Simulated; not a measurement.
# Sr2Au2Bi2, PBE: a self-consistent calculation at fixed positions

Program: an electronic-structure code (development build), plane waves with its own PAW datasets. The cell is strained, with displaced atoms. It was generated, and needn't be a real material.

## Input

Lengths are in Å, energies in eV and positions fractional. Keys for the starting density, mixing and convergence are left out.

```yaml
crystal:
  lattice:
    - [2.434607, 4.233919, -0.000444]
    - [-2.482297, 4.261453, -0.01243]
    - [0.021689, -0.01345, 8.848821]
  atoms:
    - { symbol: Sr, position: [0.304756, 0.352405, 0.240552] }
    - { symbol: Sr, position: [0.672979, 0.657494, 0.745838] }
    - { symbol: Au, position: [0.998532, 0.008339, 0.993381] }
    - { symbol: Au, position: [0.022064, 0.989053, 0.493937] }
    - { symbol: Bi, position: [0.330368, 0.334859, 0.760076] }
    - { symbol: Bi, position: [0.674452, 0.658177, 0.252841] }
kpoints:
  mp_grid: { grid: [4, 4, 2], shift: [0.5, 0.0, 0.0] }
magnetization:
  spin_polarized: false
scf:
  occupations: { method: fermi_dirac }
  lower_state_search: "off"
hamiltonian:
  pseudopotentials: { kind: paw }
  xc: pbe
basis:
  ecutwfc: 420
```

## Result

- Free energy: -58178.9005 eV per cell, -9696.4834 eV per atom (its zero depends on the PAW datasets)
- Energy extrapolated to zero smearing: -58178.8553 eV per cell
- Valence electrons: 88
- k-points at the start of the run: 16
- Spin: not polarised

Electrons near each atom are the smooth valence density's integral over a sphere (radii in Å: Sr 1.40, Au 1.40, Bi 1.40). The spheres may overlap, only waves up to 11 Å⁻¹ are summed, and the values aren't ionic charges.

| Atom | Electrons |
|---|---|
| Sr 1 | 8.25 |
| Sr 2 | 8.23 |
| Au 3 | 17.64 |
| Au 4 | 17.64 |
| Bi 5 | 13.00 |
| Bi 6 | 13.01 |

Long-wave Fourier components of the smooth valence density, as the integral over the cell of the density times exp(-iG·r), in electrons:

| h k l | d, Å | Re | Im |
|---|---|---|---|
| 0 0 1 | 8.849 | 0.92 | 0.05 |
| 0 0 2 | 4.424 | -4.98 | 3.04 |
| 0 1 0 | 4.276 | 11.1 | 0.23 |
| 1 1 0 | 4.247 | 12.4 | -2.01 |
| 1 0 0 | 4.235 | 14.4 | -2.13 |
| 0 1 -1 | 3.859 | -7.61 | -3.53 |
| 0 1 1 | 3.841 | 6.91 | -2.07 |
| 1 1 -1 | 3.834 | 6.72 | 1.15 |
| 1 1 1 | 3.825 | -7.37 | 1.82 |
| 1 0 1 | 3.824 | 6.46 | -0.05 |
| 1 0 -1 | 3.816 | -6.74 | 1.88 |
| 0 1 -2 | 3.084 | 37.5 | -1.55 |
| 1 1 -2 | 3.069 | 37.0 | -2.71 |
| 0 1 2 | 3.066 | 38.1 | 1.83 |

This state isn't known to be the ground state.
